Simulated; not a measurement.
# Ga2Cu, PBE: a self-consistent calculation at fixed positions

Program: an electronic-structure code (development build), plane waves with its own PAW datasets. The cell is strained, with displaced atoms. It was generated, and needn't be a real material.

## Input

Lengths are in Å, energies in eV and positions fractional. Keys for the starting density, mixing and convergence are left out.

```yaml
crystal:
  lattice:
    - [2.775, 0.001597, -0.023746]
    - [0.001597, 2.849846, 0.034989]
    - [-0.048995, 0.072192, 5.819923]
  atoms:
    - { symbol: Ga, position: [0.477625, 0.44161, 0.342638] }
    - { symbol: Ga, position: [0.542056, 0.442736, 0.709953] }
    - { symbol: Cu, position: [0.00135, 0.069443, 0.012392] }
kpoints:
  mp_grid: { grid: [6, 6, 3], shift: [0.0, 0.5, 0.5] }
magnetization:
  spin_polarized: false
scf:
  occupations: { method: fermi_dirac }
  lower_state_search: "off"
hamiltonian:
  pseudopotentials: { kind: paw }
  xc: pbe
basis:
  ecutwfc: 420
```

## Result

- Free energy: -14190.6350 eV per cell, -4730.2117 eV per atom (its zero depends on the PAW datasets)
- Energy extrapolated to zero smearing: -14190.6197 eV per cell
- Valence electrons: 45
- k-points at the start of the run: 54
- Spin: not polarised

Electrons near each atom are the smooth valence density's integral over a sphere (radii in Å: Ga 1.40, Cu 1.40). The spheres may overlap, only waves up to 11 Å⁻¹ are summed, and the values aren't ionic charges.

| Atom | Electrons |
|---|---|
| Ga 1 | 12.21 |
| Ga 2 | 12.29 |
| Cu 3 | 18.53 |

Long-wave Fourier components of the smooth valence density, as its integral over the cell times exp(-iG·r), in electrons:

| h k l | d, Å | Re | Im |
|---|---|---|---|
| 0 0 1 | 5.818 | 8.23 | 0.18 |
| 0 0 2 | 2.909 | 2.90 | 1.66 |
| 0 1 0 | 2.849 | -3.64 | -12.3 |
| 1 0 0 | 2.775 | -2.94 | 0.94 |
| 0 1 1 | 2.584 | 18.3 | -5.35 |
| 0 1 -1 | 2.534 | 18.3 | -1.32 |
| 1 0 -1 | 2.521 | 22.7 | 1.90 |
| 1 0 1 | 2.488 | 16.5 | -1.91 |
| 0 1 2 | 2.061 | 19.1 | -6.12 |
| 1 0 -2 | 2.025 | 18.1 | 3.54 |
| 0 1 -2 | 2.011 | 18.0 | 2.76 |
| 1 0 2 | 1.991 | 21.3 | -6.05 |
| 1 1 0 | 1.989 | 23.1 | -0.85 |
| 1 -1 0 | 1.986 | 22.6 | -0.89 |

This state isn't known to be the ground state.
